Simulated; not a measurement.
# YbP, Hartree-Fock: a self-consistent calculation at fixed positions

Program: an electronic-structure code (development build), plane waves with its own PAW datasets. The cell matches entry 1539819 of the Crystallography Open Database, at 0.995 times its volume per atom.

## Input

Lengths are in Å, energies in eV and positions fractional. Keys for the starting density, mixing and convergence are left out.

```yaml
crystal:
  lattice:
    - [0.0, 2.771426, 2.771426]
    - [2.771426, 0.0, 2.771426]
    - [2.771426, 2.771426, 0.0]
  atoms:
    - { symbol: Yb, position: [0.5, 0.5, 0.5], spin: 1.0 }
    - { symbol: P, position: [0.0, 0.0, 0.0] }
kpoints:
  mp_grid: { grid: [6, 6, 6], shift: [0, 0, 0] }
magnetization:
  spin_polarized: true
scf:
  occupations: { method: gaussian, width: 0.0151 }
hamiltonian:
  pseudopotentials: { kind: paw }
  xc: hf
basis:
  ecutwfc: 420
```

## Result

- Free energy: -14418.8184 eV per cell, -7209.4092 eV per atom (its zero depends on the PAW datasets)
- Energy extrapolated to zero smearing: -14418.8184 eV per cell
- Valence electrons: 29
- k-points at the start of the run: 16
- Spin: collinear
- Total spin moment of the cell: about 1.0 μB

Electrons near each atom are the smooth valence density's integral over a sphere (radii in Å: Yb 1.40, P 1.39). The spheres may overlap, only waves up to 11 Å⁻¹ are summed, and the values aren't ionic charges. The spin moments are the program's own, from other spheres that don't overlap.

| Atom | Electrons | Spin moment, μB |
|---|---|---|
| Yb 1 | 21.75 | 1.01 |
| P 2 | 4.90 | -0.01 |

Long-wave Fourier components of the smooth valence density, as its integral over the cell times exp(-iG·r), in electrons:

| h k l | d, Å | Re | Im |
|---|---|---|---|
| 0 0 1 | 3.200 | -14.6 | 0.00 |
| 0 1 0 | 3.200 | -14.6 | 0.00 |
| 1 0 0 | 3.200 | -14.6 | 0.00 |
| 1 1 1 | 3.200 | -14.6 | 0.00 |
| 0 1 1 | 2.771 | 16.9 | 0.00 |
| 1 0 1 | 2.771 | 17.0 | 0.00 |
| 1 1 0 | 2.771 | 17.0 | 0.00 |
| 0 1 -1 | 1.960 | 11.7 | 0.00 |
| 1 0 -1 | 1.960 | 11.6 | 0.00 |
| 1 1 2 | 1.960 | 11.6 | 0.00 |
| 1 -1 0 | 1.960 | 11.6 | 0.00 |
| 1 2 1 | 1.960 | 11.6 | 0.00 |
| 2 1 1 | 1.960 | 11.7 | 0.00 |
| 1 1 -1 | 1.671 | -9.62 | 0.00 |

A later search on this cell and these settings reached a state 20 meV per atom lower, so the state above isn't the ground state.
